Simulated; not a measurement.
# Sr2CuCl3, a composed functional: a self-consistent calculation at fixed positions

Program: an electronic-structure code (development build), plane waves with its own PAW datasets. The cell is a known structure type with other elements put in, then strained and with its atoms displaced. It was generated, and needn't be a real material.

## Input

Lengths are in Å, energies in eV and positions fractional. Keys for the starting density, mixing and convergence are left out.

```yaml
crystal:
  lattice:
    - [2.195863, 3.700997, -0.068325]
    - [-2.160078, 3.680336, -0.012423]
    - [-2.30405, 1.109771, 9.841481]
  atoms:
    - { symbol: Sr, position: [0.736892, 0.50887, 0.246533] }
    - { symbol: Sr, position: [0.30387, 0.486676, 0.766721] }
    - { symbol: Cu, position: [0.526931, 0.025664, 0.489531], spin: 1.0 }
    - { symbol: Cl, position: [0.005417, 0.017324, 0.995809] }
    - { symbol: Cl, position: [0.439323, 0.170632, 0.294911] }
    - { symbol: Cl, position: [0.561211, 0.888981, 0.705338] }
kpoints:
  mp_grid: { grid: [3, 3, 1], shift: [0, 0, 0] }
magnetization:
  spin_polarized: true
scf:
  occupations: { method: fermi_dirac }
hamiltonian:
  pseudopotentials: { kind: paw }
  xc:
    exchange: pbe
    correlation: pbe
    exx: { coeff: 0.114, omega: 0.319 }
basis:
  ecutwfc: 420
```

## Result

The hybrid ran on the mesh above. Its free energy and density were then corrected to a 5×5×2 mesh, by adding the change that a PBE run showed between the two meshes.

- Free energy: -16959.4785 eV per cell, -2826.5797 eV per atom (its zero depends on the PAW datasets)
- Valence electrons: 60
- k-points at the start of the run: 5
- Spin: collinear, with every site's spin moment under 0.01 μB

Electrons near each atom are the smooth valence density's integral over a sphere (radii in Å: Sr 1.40, Cu 1.40, Cl 1.28). The spheres may overlap, only waves up to 11 Å⁻¹ are summed, and the values aren't ionic charges.

| Atom | Electrons |
|---|---|
| Sr 1 | 8.27 |
| Sr 2 | 8.24 |
| Cu 3 | 19.05 |
| Cl 4 | 6.20 |
| Cl 5 | 6.81 |
| Cl 6 | 6.55 |

Long-wave Fourier components of the smooth valence density, as its integral over the cell times exp(-iG·r), in electrons:

| h k l | d, Å | Re | Im |
|---|---|---|---|
| 0 0 1 | 9.823 | -14.4 | -1.10 |
| 0 0 2 | 4.911 | -0.45 | 3.74 |
| 1 0 0 | 3.719 | -21.7 | 2.83 |
| 0 1 1 | 3.711 | -19.2 | 2.69 |
| 1 0 -1 | 3.678 | 13.9 | -2.97 |
| 1 1 0 | 3.671 | -16.4 | 5.75 |
| 0 1 0 | 3.611 | 13.9 | -4.18 |
| 1 1 1 | 3.561 | 14.5 | -4.03 |
| 0 1 2 | 3.347 | 28.6 | -1.17 |
| 1 1 -1 | 3.329 | 26.5 | -6.97 |
| 1 0 1 | 3.308 | 28.0 | -3.27 |
| 0 0 3 | 3.274 | -7.14 | -2.44 |
| 1 0 -2 | 3.223 | -4.81 | 4.09 |
| 0 1 -1 | 3.139 | -7.63 | 1.92 |

This state isn't known to be the ground state.
